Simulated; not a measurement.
# Ga2Sc2S8Na, a composed functional: a self-consistent calculation at fixed positions

Program: an electronic-structure code (development build), plane waves with its own PAW datasets. The cell is a crystal's, with a point defect. It was generated, and needn't be a real material.

## Input

Lengths are in Å, energies in eV and positions fractional. Keys for the starting density, mixing and convergence are left out.

```yaml
crystal:
  lattice:
    - [3.599154, 6.626703, 0.115123]
    - [-3.910764, 6.806611, 0.071436]
    - [0.034991, 0.08627, 6.11481]
  atoms:
    - { symbol: Ga, position: [0.66087, 0.677116, 0.392459] }
    - { symbol: Ga, position: [0.316926, 0.344116, 0.606223] }
    - { symbol: Sc, position: [0.466261, 0.554622, 0.997466] }
    - { symbol: Sc, position: [0.00265, 0.496798, 0.026237] }
    - { symbol: S, position: [0.67124, 0.677877, 0.799742] }
    - { symbol: S, position: [0.337582, 0.33185, 0.235359] }
    - { symbol: S, position: [0.320381, 0.82579, 0.230382] }
    - { symbol: S, position: [0.804811, 0.326484, 0.265779] }
    - { symbol: S, position: [0.836812, 0.809952, 0.240365] }
    - { symbol: S, position: [0.169404, 0.177206, 0.722659] }
    - { symbol: S, position: [0.174614, 0.643859, 0.717338] }
    - { symbol: S, position: [0.665474, 0.183013, 0.732258] }
    - { symbol: Na, position: [0.978218, 0.997227, 0.529366] }
kpoints:
  mp_grid: { grid: [3, 3, 3], shift: [0.5, 0.0, 0.5] }
magnetization:
  spin_polarized: false
scf:
  occupations: { method: fermi_dirac }
  lower_state_search: "off"
hamiltonian:
  pseudopotentials: { kind: paw }
  xc: { exchange: r2scan, correlation: pbesol }
basis:
  ecutwfc: 500
```

## Result

- Free energy: -20650.2789 eV per cell, -1588.4830 eV per atom (its zero depends on the PAW datasets)
- Energy extrapolated to zero smearing: -20650.0811 eV per cell
- Valence electrons: 105
- k-points at the start of the run: 14
- Spin: not polarised

Electrons near each atom are the smooth valence density's integral over a sphere (radii in Å: Ga 1.40, Sc 1.40, S 1.32, Na 1.40). The spheres may overlap, only waves up to 11 Å⁻¹ are summed, and the values aren't ionic charges.

| Atom | Electrons |
|---|---|
| Ga 1 | 11.97 |
| Ga 2 | 12.49 |
| Sc 3 | 9.54 |
| Sc 4 | 9.42 |
| S 5 | 5.30 |
| S 6 | 5.33 |
| S 7 | 5.32 |
| S 8 | 5.20 |
| S 9 | 5.30 |
| S 10 | 5.23 |
| S 11 | 5.49 |
| S 12 | 5.15 |
| Na 13 | 8.48 |

Long-wave Fourier components of the smooth valence density, as its integral over the cell times exp(-iG·r), in electrons:

| h k l | d, Å | Re | Im |
|---|---|---|---|
| 1 1 0 | 6.709 | -4.16 | 1.18 |
| 0 1 0 | 6.685 | -23.5 | 3.56 |
| 1 0 0 | 6.421 | -3.36 | -1.73 |
| 0 0 1 | 6.113 | -7.82 | -0.34 |
| 1 1 1 | 4.584 | -11.3 | -2.07 |
| 0 1 1 | 4.518 | -2.60 | 5.91 |
| 0 1 -1 | 4.505 | -27.2 | 2.64 |
| 1 0 1 | 4.482 | 10.6 | 0.02 |
| 1 1 -1 | 4.456 | 11.5 | -4.98 |
| 1 0 -1 | 4.374 | -12.8 | -2.13 |
| 1 2 0 | 3.925 | 28.3 | 0.51 |
| 2 1 0 | 3.764 | 11.9 | 3.55 |
| 1 -1 0 | 3.752 | 25.8 | 7.03 |
| 2 2 0 | 3.354 | 2.77 | -0.35 |

This state isn't known to be the ground state.
